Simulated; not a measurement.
# P3Cu3La3, PBE: a self-consistent calculation at fixed positions

Program: an electronic-structure code (development build), plane waves with its own PAW datasets. The cell is a known structure type with other elements put in, at an estimated volume. It was generated, and needn't be a real material.

## Input

Lengths are in Å, energies in eV and positions fractional. Keys for the starting density, mixing and convergence are left out.

```yaml
crystal:
  lattice:
    - [7.153427, 0.0, 0.0]
    - [-3.576713, 6.195051, 0.0]
    - [0.0, 0.0, 4.23824]
  atoms:
    - { symbol: P, position: [0.3333, 0.6667, 0.0] }
    - { symbol: P, position: [0.6667, 0.3333, 0.0] }
    - { symbol: Cu, position: [0.2505, 0.0, 0.0] }
    - { symbol: Cu, position: [0.7495, 0.7495, 0.0] }
    - { symbol: Cu, position: [0.0, 0.2505, 0.0] }
    - { symbol: La, position: [0.5871, 0.0, 0.5] }
    - { symbol: La, position: [0.4129, 0.4129, 0.5] }
    - { symbol: La, position: [0.0, 0.5871, 0.5] }
    - { symbol: P, position: [0.0, 0.0, 0.5] }
kpoints:
  mp_grid: { grid: [3, 3, 4], shift: [0.0, 0.0, 0.5] }
magnetization:
  spin_polarized: false
scf:
  occupations: { method: fermi_dirac, width: 0.0252 }
  lower_state_search: "off"
hamiltonian:
  pseudopotentials: { kind: paw }
  xc: pbe
basis:
  ecutwfc: 420
```

## Result

- Free energy: -40899.1977 eV per cell, -4544.3553 eV per atom (its zero depends on the PAW datasets)
- Energy extrapolated to zero smearing: -40899.1853 eV per cell
- Valence electrons: 105
- k-points at the start of the run: 8
- Spin: not polarised

Electrons near each atom are the smooth valence density's integral over a sphere (radii in Å: P 1.39, Cu 1.40, La 1.40). The spheres may overlap, only waves up to 11 Å⁻¹ are summed, and the values aren't ionic charges.

| Atom | Electrons |
|---|---|
| P 1 | 4.50 |
| P 2 | 4.50 |
| Cu 3 | 18.33 |
| Cu 4 | 18.33 |
| Cu 5 | 18.33 |
| La 6 | 8.27 |
| La 7 | 8.27 |
| La 8 | 8.27 |
| P 9 | 4.36 |

Long-wave Fourier components of the smooth valence density, as its integral over the cell times exp(-iG·r), in electrons:

| h k l | d, Å | Re | Im |
|---|---|---|---|
| 1 0 0 | 6.195 | 11.6 | 0.00 |
| 0 1 0 | 6.195 | 11.6 | 0.00 |
| 1 -1 0 | 6.195 | 11.6 | 0.00 |
| 0 0 1 | 4.238 | 33.5 | 0.00 |
| 1 1 0 | 3.577 | -14.7 | -21.2 |
| 2 -1 0 | 3.577 | -14.7 | 21.2 |
| 1 -2 0 | 3.577 | -14.7 | -21.2 |
| 1 0 1 | 3.498 | 14.2 | 0.00 |
| 1 0 -1 | 3.498 | 14.2 | 0.00 |
| 0 1 1 | 3.498 | 14.2 | 0.00 |
| 0 1 -1 | 3.498 | 14.2 | 0.00 |
| 1 -1 1 | 3.498 | 14.2 | 0.00 |
| 1 -1 -1 | 3.498 | 14.2 | 0.00 |
| 2 0 0 | 3.098 | -6.77 | 0.00 |

This state isn't known to be the ground state.
